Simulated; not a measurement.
# VF3K, a composed functional: a self-consistent calculation at fixed positions

Program: an electronic-structure code (development build), plane waves with its own PAW datasets. The cell is strained, with displaced atoms. It was generated, and needn't be a real material.

## Input

Lengths are in Å, energies in eV and positions fractional. Keys for the starting density, mixing and convergence are left out.

```yaml
crystal:
  lattice:
    - [4.190203, 0.029772, -0.008872]
    - [0.029772, 4.271579, 0.030841]
    - [-0.008872, 0.030841, 4.177812]
  atoms:
    - { symbol: V, position: [0.520691, 0.51486, 0.496054], spin: 2.0 }
    - { symbol: F, position: [0.500944, 0.50284, 0.029644] }
    - { symbol: F, position: [0.01684, 0.506473, 0.498204] }
    - { symbol: F, position: [0.501655, 0.968128, 0.469534] }
    - { symbol: K, position: [0.020189, 0.042804, 0.986527] }
kpoints:
  mp_grid: { grid: [4, 4, 4], shift: [0, 0, 0] }
magnetization:
  spin_polarized: true
scf:
  occupations: { method: fermi_dirac }
hamiltonian:
  pseudopotentials: { kind: paw }
  xc:
    exchange: pbe
    correlation: pbe
    exx: { coeff: 0.435, omega: 0.16 }
basis:
  ecutwfc: 420
```

## Result

- Free energy: -6881.6002 eV per cell, -1376.3200 eV per atom (its zero depends on the PAW datasets)
- Energy extrapolated to zero smearing: -6881.6002 eV per cell
- Valence electrons: 43
- k-points at the start of the run: 36
- Spin: collinear
- Total spin moment of the cell: about 3.0 μB

Electrons near each atom are the smooth valence density's integral over a sphere (radii in Å: V 1.40, F 0.96, K 1.40). The spheres may overlap, only waves up to 11 Å⁻¹ are summed, and the values aren't ionic charges. The spin moments are the program's own, from other spheres that don't overlap.

| Atom | Electrons | Spin moment, μB |
|---|---|---|
| V 1 | 12.31 | 2.18 |
| F 2 | 6.81 | 0.03 |
| F 3 | 6.80 | 0.02 |
| F 4 | 6.80 | 0.02 |
| K 5 | 7.81 | 0.00 |

Long-wave Fourier components of the smooth valence density, as its integral over the cell times exp(-iG·r), in electrons:

| h k l | d, Å | Re | Im |
|---|---|---|---|
| 0 1 0 | 4.271 | -10.3 | 0.87 |
| 1 0 0 | 4.190 | -9.92 | -0.09 |
| 0 0 1 | 4.178 | -9.93 | -2.17 |
| 1 1 0 | 3.012 | 7.44 | -4.21 |
| 0 1 1 | 3.009 | 8.30 | -2.69 |
| 1 -1 0 | 2.970 | 7.86 | 2.00 |
| 1 0 -1 | 2.965 | 7.57 | -3.81 |
| 0 1 -1 | 2.965 | 7.47 | -4.00 |
| 1 0 1 | 2.952 | 7.73 | 1.50 |
| 1 1 1 | 2.452 | 10.9 | 0.34 |
| 1 -1 -1 | 2.436 | 10.9 | -0.65 |
| 1 1 -1 | 2.435 | 11.1 | -0.05 |
| 1 -1 1 | 2.405 | 11.1 | -0.23 |
| 0 2 0 | 2.135 | 21.6 | -1.64 |

This state isn't known to be the ground state.
